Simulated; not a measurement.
# Li2B4Ru6, PBE: a self-consistent calculation at fixed positions

Program: an electronic-structure code (development build), plane waves with its own PAW datasets. The cell is a known structure type with other elements put in, at an estimated volume. It was generated, and needn't be a real material.

## Input

Lengths are in Å, energies in eV and positions fractional. Keys for the starting density, mixing and convergence are left out.

```yaml
crystal:
  lattice:
    - [2.51965, 4.36416401, 0.0]
    - [7.55894999, -4.36416401, 0.0]
    - [0.0, 0.0, 2.77422971]
  atoms:
    - { symbol: Li, position: [0.0, 0.0, 0.0] }
    - { symbol: Li, position: [0.5, 0.5, 0.0] }
    - { symbol: B, position: [0.0, 0.3333, 0.0] }
    - { symbol: B, position: [0.5, 0.8333, 0.0] }
    - { symbol: B, position: [0.49995, 0.16665, 0.0] }
    - { symbol: B, position: [0.99995, 0.66665, 0.0] }
    - { symbol: Ru, position: [0.25, 0.25, 0.5], spin: 2.0 }
    - { symbol: Ru, position: [0.75, 0.75, 0.5], spin: 2.0 }
    - { symbol: Ru, position: [0.0, 0.5, 0.5], spin: 2.0 }
    - { symbol: Ru, position: [0.5, 0.0, 0.5], spin: 2.0 }
    - { symbol: Ru, position: [0.25, 0.75, 0.5], spin: 2.0 }
    - { symbol: Ru, position: [0.75, 0.25, 0.5], spin: 2.0 }
kpoints:
  mp_grid: { grid: [4, 2, 6], shift: [0.0, 0.5, 0.0] }
magnetization:
  spin_polarized: true
scf:
  occupations: { method: methfessel_paxton, width: 0.0203 }
hamiltonian:
  pseudopotentials: { kind: paw }
  xc: pbe
basis:
  ecutwfc: 420
```

## Result

- Free energy: -36299.6643 eV per cell, -3024.9720 eV per atom (its zero depends on the PAW datasets)
- Energy extrapolated to zero smearing: -36299.6645 eV per cell
- Valence electrons: 114
- k-points at the start of the run: 16
- Spin: collinear
- Total spin moment of the cell: about 0.3 μB

Electrons near each atom are the smooth valence density's integral over a sphere (radii in Å: Li 1.40, B 1.15, Ru 1.40). The spheres may overlap, only waves up to 11 Å⁻¹ are summed, and the values aren't ionic charges. The spin moments are the program's own, from other spheres that don't overlap.

| Atom | Electrons | Spin moment, μB |
|---|---|---|
| Li 1 | 2.97 | 0.00 |
| Li 2 | 2.97 | 0.00 |
| B 3 | 4.04 | 0.00 |
| B 4 | 4.04 | 0.00 |
| B 5 | 4.04 | 0.00 |
| B 6 | 4.04 | 0.00 |
| Ru 7 | 16.22 | 0.03 |
| Ru 8 | 16.22 | 0.03 |
| Ru 9 | 16.22 | 0.06 |
| Ru 10 | 16.22 | 0.06 |
| Ru 11 | 16.22 | 0.03 |
| Ru 12 | 16.22 | 0.03 |

Long-wave Fourier components of the smooth valence density, as its integral over the cell times exp(-iG·r), in electrons:

| h k l | d, Å | Re | Im |
|---|---|---|---|
| 1 -1 0 | 4.364 | -24.4 | 0.00 |
| 1 1 0 | 4.364 | -24.4 | 0.00 |
| 0 2 0 | 4.364 | -24.4 | 0.00 |
| 0 0 1 | 2.774 | -45.0 | 0.00 |
| 2 0 0 | 2.520 | -8.67 | 0.00 |
| 1 -3 0 | 2.520 | -8.63 | 0.00 |
| 1 3 0 | 2.520 | -8.63 | 0.00 |
| 1 -1 1 | 2.341 | 16.1 | 0.00 |
| 1 -1 -1 | 2.341 | 16.1 | 0.00 |
| 1 1 1 | 2.341 | 16.1 | 0.00 |
| 1 1 -1 | 2.341 | 16.1 | 0.00 |
| 0 2 1 | 2.341 | 16.1 | 0.00 |
| 0 2 -1 | 2.341 | 16.1 | 0.00 |
| 2 -2 0 | 2.182 | 41.4 | 0.00 |

This state isn't known to be the ground state.
